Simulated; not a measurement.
# O2N4H8Ni2, PBE: a self-consistent calculation at fixed positions

Program: an electronic-structure code (development build), plane waves with its own PAW datasets. The cell is a known structure type with other elements put in, then strained and with its atoms displaced. It was generated, and needn't be a real material.

## Input

Lengths are in Å, energies in eV and positions fractional. Keys for the starting density, mixing and convergence are left out.

```yaml
crystal:
  lattice:
    - [5.867029, 0.063118, -0.006597]
    - [0.063118, 5.722647, -0.003894]
    - [-0.005542, -0.003271, 4.823665]
  atoms:
    - { symbol: O, position: [0.993316, 0.499169, 0.604408] }
    - { symbol: O, position: [0.496696, 0.985349, 0.412543] }
    - { symbol: "N", position: [0.156989, 0.649469, 0.182951] }
    - { symbol: "N", position: [0.6467, 0.857277, 0.827417] }
    - { symbol: "N", position: [0.849135, 0.347452, 0.206362] }
    - { symbol: "N", position: [0.348208, 0.138993, 0.827327] }
    - { symbol: H, position: [0.246349, 0.743845, 0.288921] }
    - { symbol: H, position: [0.74963, 0.734097, 0.707739] }
    - { symbol: H, position: [0.744602, 0.251437, 0.298527] }
    - { symbol: H, position: [0.234253, 0.24525, 0.702293] }
    - { symbol: H, position: [0.147764, 0.640479, 0.985318] }
    - { symbol: H, position: [0.640186, 0.836474, 0.03451] }
    - { symbol: H, position: [0.855546, 0.357292, 0.951433] }
    - { symbol: H, position: [0.35479, 0.148708, 0.026899] }
    - { symbol: Ni, position: [0.990084, 0.511881, 0.3364] }
    - { symbol: Ni, position: [0.501275, 0.996832, 0.67926] }
kpoints:
  mp_grid: { grid: [3, 3, 4], shift: [0.0, 0.5, 0.5] }
magnetization:
  spin_polarized: false
scf:
  occupations: { method: fermi_dirac }
  lower_state_search: "off"
hamiltonian:
  pseudopotentials: { kind: paw }
  xc: pbe
basis:
  ecutwfc: 420
```

## Result

- Free energy: -14445.4167 eV per cell, -902.8385 eV per atom (its zero depends on the PAW datasets)
- Energy extrapolated to zero smearing: -14445.2275 eV per cell
- Valence electrons: 76
- k-points at the start of the run: 18
- Spin: not polarised

Electrons near each atom are the smooth valence density's integral over a sphere (radii in Å: O 0.95, N 1.02, H 0.66, Ni 1.38). The spheres may overlap, only waves up to 11 Å⁻¹ are summed, and the values aren't ionic charges.

| Atom | Electrons |
|---|---|
| O 1 | 6.61 |
| O 2 | 6.67 |
| N 3 | 6.05 |
| N 4 | 6.42 |
| N 5 | 6.03 |
| N 6 | 6.24 |
| H 7 | 1.15 |
| H 8 | 0.82 |
| H 9 | 1.08 |
| H 10 | 0.82 |
| H 11 | 1.06 |
| H 12 | 0.95 |
| H 13 | 0.63 |
| H 14 | 1.04 |
| Ni 15 | 23.14 |
| Ni 16 | 23.75 |

Long-wave Fourier components of the smooth valence density, as its integral over the cell times exp(-iG·r), in electrons:

| h k l | d, Å | Re | Im |
|---|---|---|---|
| 1 0 0 | 5.866 | -0.19 | 1.04 |
| 0 1 0 | 5.722 | 0.28 | 2.08 |
| 0 0 1 | 4.824 | -14.3 | 0.65 |
| 1 1 0 | 4.141 | -46.8 | -1.22 |
| 1 -1 0 | 4.052 | -47.1 | -1.22 |
| 1 0 -1 | 3.730 | -2.18 | 27.0 |
| 1 0 1 | 3.722 | -1.15 | -29.5 |
| 0 1 -1 | 3.690 | 0.79 | -29.1 |
| 0 1 1 | 3.686 | 2.56 | 28.1 |
| 1 1 -1 | 3.146 | 16.8 | 12.5 |
| 1 1 1 | 3.138 | 17.6 | -10.6 |
| 1 -1 -1 | 3.103 | 19.4 | -8.22 |
| 1 -1 1 | 3.102 | 16.6 | 9.72 |
| 2 0 0 | 2.933 | 28.0 | 1.83 |

This state isn't known to be the ground state.
